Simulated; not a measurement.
# AuHf2Sb3, PBE: a self-consistent calculation at fixed positions

Program: an electronic-structure code (development build), plane waves with its own PAW datasets. The cell is a known structure type with other elements put in, at an estimated volume. It was generated, and needn't be a real material.

## Input

Lengths are in Å, energies in eV and positions fractional. Keys for the starting density, mixing and convergence are left out.

```yaml
crystal:
  lattice:
    - [4.061493, 0.0, 0.0]
    - [0.0, 4.061493, 0.0]
    - [0.0, 0.0, 8.964372]
  atoms:
    - { symbol: Au, position: [0.0, 0.0, 0.0] }
    - { symbol: Hf, position: [0.0, 0.5, 0.7365] }
    - { symbol: Hf, position: [0.5, 0.0, 0.2635] }
    - { symbol: Sb, position: [0.5, 0.5, 0.0] }
    - { symbol: Sb, position: [0.0, 0.5, 0.3835] }
    - { symbol: Sb, position: [0.5, 0.0, 0.6165] }
kpoints:
  mp_grid: { grid: [5, 5, 2], shift: [0.0, 0.0, 0.5] }
magnetization:
  spin_polarized: false
scf:
  occupations: { method: fermi_dirac }
  lower_state_search: "off"
hamiltonian:
  pseudopotentials: { kind: paw }
  xc: pbe
basis:
  ecutwfc: 420
```

## Result

- Free energy: -64047.8998 eV per cell, -10674.6500 eV per atom (its zero depends on the PAW datasets)
- Energy extrapolated to zero smearing: -64047.8477 eV per cell
- Valence electrons: 116
- k-points at the start of the run: 6
- Spin: not polarised

Electrons near each atom are the smooth valence density's integral over a sphere (radii in Å: Au 1.40, Hf 1.40, Sb 1.40). The spheres may overlap, only waves up to 11 Å⁻¹ are summed, and the values aren't ionic charges.

| Atom | Electrons |
|---|---|
| Au 1 | 17.88 |
| Hf 2 | 23.76 |
| Hf 3 | 23.76 |
| Sb 4 | 13.17 |
| Sb 5 | 13.13 |
| Sb 6 | 13.13 |

Long-wave Fourier components of the smooth valence density, as its integral over the cell times exp(-iG·r), in electrons:

| h k l | d, Å | Re | Im |
|---|---|---|---|
| 0 0 1 | 8.964 | 6.89 | 0.00 |
| 0 0 2 | 4.482 | -12.7 | 0.00 |
| 0 1 0 | 4.061 | 3.47 | 0.00 |
| 1 0 0 | 4.061 | 3.47 | 0.00 |
| 0 1 1 | 3.700 | 3.33 | -25.0 |
| 0 1 -1 | 3.700 | 3.33 | 25.0 |
| 1 0 1 | 3.700 | 3.33 | 25.0 |
| 1 0 -1 | 3.700 | 3.33 | -25.0 |
| 0 1 2 | 3.010 | 2.85 | -11.8 |
| 0 1 -2 | 3.010 | 2.85 | 11.8 |
| 1 0 2 | 3.010 | 2.85 | 11.8 |
| 1 0 -2 | 3.010 | 2.85 | -11.8 |
| 0 0 3 | 2.988 | 39.5 | 0.00 |
| 1 1 0 | 2.872 | -30.8 | 0.00 |

This state isn't known to be the ground state.
